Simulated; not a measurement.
# Fe4Cl4O4, PBE +U: a self-consistent calculation at fixed positions

Program: an electronic-structure code (development build), plane waves with its own PAW datasets. The cell matches entry 2106381 of the Crystallography Open Database, at 1.042 times its volume per atom.

## Input

Lengths are in Å, energies in eV and positions fractional. Keys for the starting density, mixing and convergence are left out.

```yaml
crystal:
  lattice:
    - [7.66514035, 0.0, 0.0]
    - [0.0, 8.02710531, 0.0]
    - [0.0, 0.0, 3.34792241]
  atoms:
    - { symbol: Fe, position: [0.125, 0.11568, 0.75], spin: 4.0 }
    - { symbol: Fe, position: [0.625, 0.11568, 0.75], spin: -4.0 }
    - { symbol: Fe, position: [0.375, 0.88432, 0.25], spin: 4.0 }
    - { symbol: Fe, position: [0.875, 0.88432, 0.25], spin: -4.0 }
    - { symbol: Cl, position: [0.125, 0.33003, 0.25], spin: 0.0 }
    - { symbol: Cl, position: [0.625, 0.33003, 0.25], spin: 0.0 }
    - { symbol: Cl, position: [0.375, 0.66997, 0.75], spin: 0.0 }
    - { symbol: Cl, position: [0.875, 0.66997, 0.75], spin: 0.0 }
    - { symbol: O, position: [0.125, 0.95168, 0.25], spin: 0.0 }
    - { symbol: O, position: [0.625, 0.95168, 0.25], spin: 0.0 }
    - { symbol: O, position: [0.375, 0.04832, 0.75], spin: 0.0 }
    - { symbol: O, position: [0.875, 0.04832, 0.75], spin: 0.0 }
kpoints:
  mp_grid: { grid: [3, 3, 5], shift: [0.0, 0.0, 0.0] }
magnetization:
  spin_polarized: true
scf:
  occupations: { method: fermi_dirac }
hamiltonian:
  pseudopotentials: { kind: paw }
  xc: pbe
  hubbard:
    projectors: all-electron-ortho-atomic
    sites: [{ species: Fe, l: d, u_eff: 1.9 }]
basis:
  ecutwfc: 420
```

## Result

- Free energy: -24508.7235 eV per cell, -2042.3936 eV per atom (its zero depends on the PAW datasets)
- Energy extrapolated to zero smearing: -24508.7218 eV per cell
- Valence electrons: 116
- k-points at the start of the run: 15
- Spin: collinear
- Total spin moment of the cell: about 0.0 μB

Electrons near each atom are the smooth valence density's integral over a sphere (radii in Å: Fe 1.40, Cl 1.28, O 0.95). The spheres may overlap, only waves up to 11 Å⁻¹ are summed, and the values aren't ionic charges. The spin moments are the program's own, from other spheres that don't overlap.

| Atom | Electrons | Spin moment, μB |
|---|---|---|
| Fe 1 | 15.48 | 3.71 |
| Fe 2 | 15.48 | -3.71 |
| Fe 3 | 15.48 | 3.71 |
| Fe 4 | 15.48 | -3.71 |
| Cl 5 | 6.22 | 0.20 |
| Cl 6 | 6.22 | -0.20 |
| Cl 7 | 6.22 | 0.20 |
| Cl 8 | 6.22 | -0.20 |
| O 9 | 5.68 | 0.17 |
| O 10 | 5.68 | -0.17 |
| O 11 | 5.68 | 0.17 |
| O 12 | 5.68 | -0.17 |

Long-wave Fourier components of the smooth valence density, as its integral over the cell times exp(-iG·r), in electrons:

| h k l | d, Å | Re | Im |
|---|---|---|---|
| 0 1 0 | 8.027 | 54.4 | 0.00 |
| 0 2 0 | 4.014 | 12.5 | 0.00 |
| 2 1 0 | 3.459 | -40.6 | 0.00 |
| 2 -1 0 | 3.459 | 40.6 | 0.00 |
| 0 1 1 | 3.090 | 22.7 | 0.00 |
| 0 1 -1 | 3.090 | -22.7 | 0.00 |
| 2 2 0 | 2.772 | -22.5 | 0.00 |
| 2 -2 0 | 2.772 | 22.5 | 0.00 |
| 0 3 0 | 2.676 | -2.17 | 0.00 |
| 0 2 1 | 2.571 | 58.6 | 0.00 |
| 0 2 -1 | 2.571 | -58.6 | 0.00 |
| 2 0 1 | 2.521 | 14.1 | 0.00 |
| 2 0 -1 | 2.521 | -14.1 | 0.00 |
| 2 1 1 | 2.405 | 19.2 | 0.00 |

This state isn't known to be the ground state.
